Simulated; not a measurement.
# Ba2PdTlO6, a composed functional: a self-consistent calculation at fixed positions

Program: an electronic-structure code (development build), plane waves with its own PAW datasets. The cell is a slab in vacuum. It was generated, and needn't be a real material.

## Input

Lengths are in Å, energies in eV and positions fractional. Keys for the starting density, mixing and convergence are left out.

```yaml
crystal:
  lattice:
    - [6.041006, 0.0, 0.0]
    - [2.977445, -5.158319, 0.0]
    - [0.0, 0.0, 15.331732]
  atoms:
    - { symbol: Ba, position: [0.442369, 0.450164, 0.193328] }
    - { symbol: Ba, position: [0.856205, 0.734158, 0.034674] }
    - { symbol: Pd, position: [0.156302, 0.133048, 0.108067] }
    - { symbol: Tl, position: [0.79292, 0.780465, 0.282381] }
    - { symbol: O, position: [0.974805, 0.473287, 0.199024] }
    - { symbol: O, position: [0.328264, 0.277852, 0.049537] }
    - { symbol: O, position: [0.27481, 0.751079, 0.053359] }
    - { symbol: O, position: [0.940801, 0.952073, 0.197982] }
    - { symbol: O, position: [0.490972, 0.935895, 0.197688] }
    - { symbol: O, position: [0.829537, 0.272797, 0.046047] }
kpoints:
  mp_grid: { grid: [4, 4, 1], shift: [0.5, 0.0, 0.0] }
magnetization:
  spin_polarized: false
scf:
  occupations: { method: fermi_dirac }
  lower_state_search: "off"
hamiltonian:
  pseudopotentials: { kind: paw }
  xc: { exchange: { b88: 0.89, pbe: 0.11 }, correlation: pbesol }
basis:
  ecutwfc: 420
```

## Result

- Free energy: -33871.3954 eV per cell, -3387.1395 eV per atom (its zero depends on the PAW datasets)
- Energy extrapolated to zero smearing: -33871.2032 eV per cell
- Valence electrons: 87
- k-points at the start of the run: 8
- Spin: not polarised

Electrons near each atom are the smooth valence density's integral over a sphere (radii in Å: Ba 1.40, Pd 1.40, Tl 1.40, O 0.95). The spheres may overlap, only waves up to 11 Å⁻¹ are summed, and the values aren't ionic charges.

| Atom | Electrons |
|---|---|
| Ba 1 | 7.36 |
| Ba 2 | 7.33 |
| Pd 3 | 17.38 |
| Tl 4 | 11.56 |
| O 5 | 5.56 |
| O 6 | 5.53 |
| O 7 | 5.43 |
| O 8 | 5.48 |
| O 9 | 5.55 |
| O 10 | 5.45 |

Long-wave Fourier components of the smooth valence density, as its integral over the cell times exp(-iG·r), in electrons:

| h k l | d, Å | Re | Im |
|---|---|---|---|
| 0 0 1 | 15.332 | 46.6 | -56.9 |
| 0 0 2 | 7.666 | -5.64 | -41.4 |
| 1 0 0 | 5.232 | 13.4 | -2.95 |
| 1 1 0 | 5.194 | -13.4 | -4.15 |
| 0 1 0 | 5.158 | 8.44 | 0.69 |
| 0 0 3 | 5.111 | -5.40 | -9.94 |
| 1 0 1 | 4.952 | 9.52 | -19.5 |
| 1 0 -1 | 4.952 | 7.24 | -4.23 |
| 1 1 1 | 4.919 | -2.17 | 2.97 |
| 1 1 -1 | 4.919 | 0.27 | -19.8 |
| 0 1 1 | 4.889 | 8.06 | -15.9 |
| 0 1 -1 | 4.889 | 1.06 | -2.87 |
| 1 0 2 | 4.321 | -14.3 | -18.0 |
| 1 0 -2 | 4.321 | 18.3 | -4.13 |

This state isn't known to be the ground state.
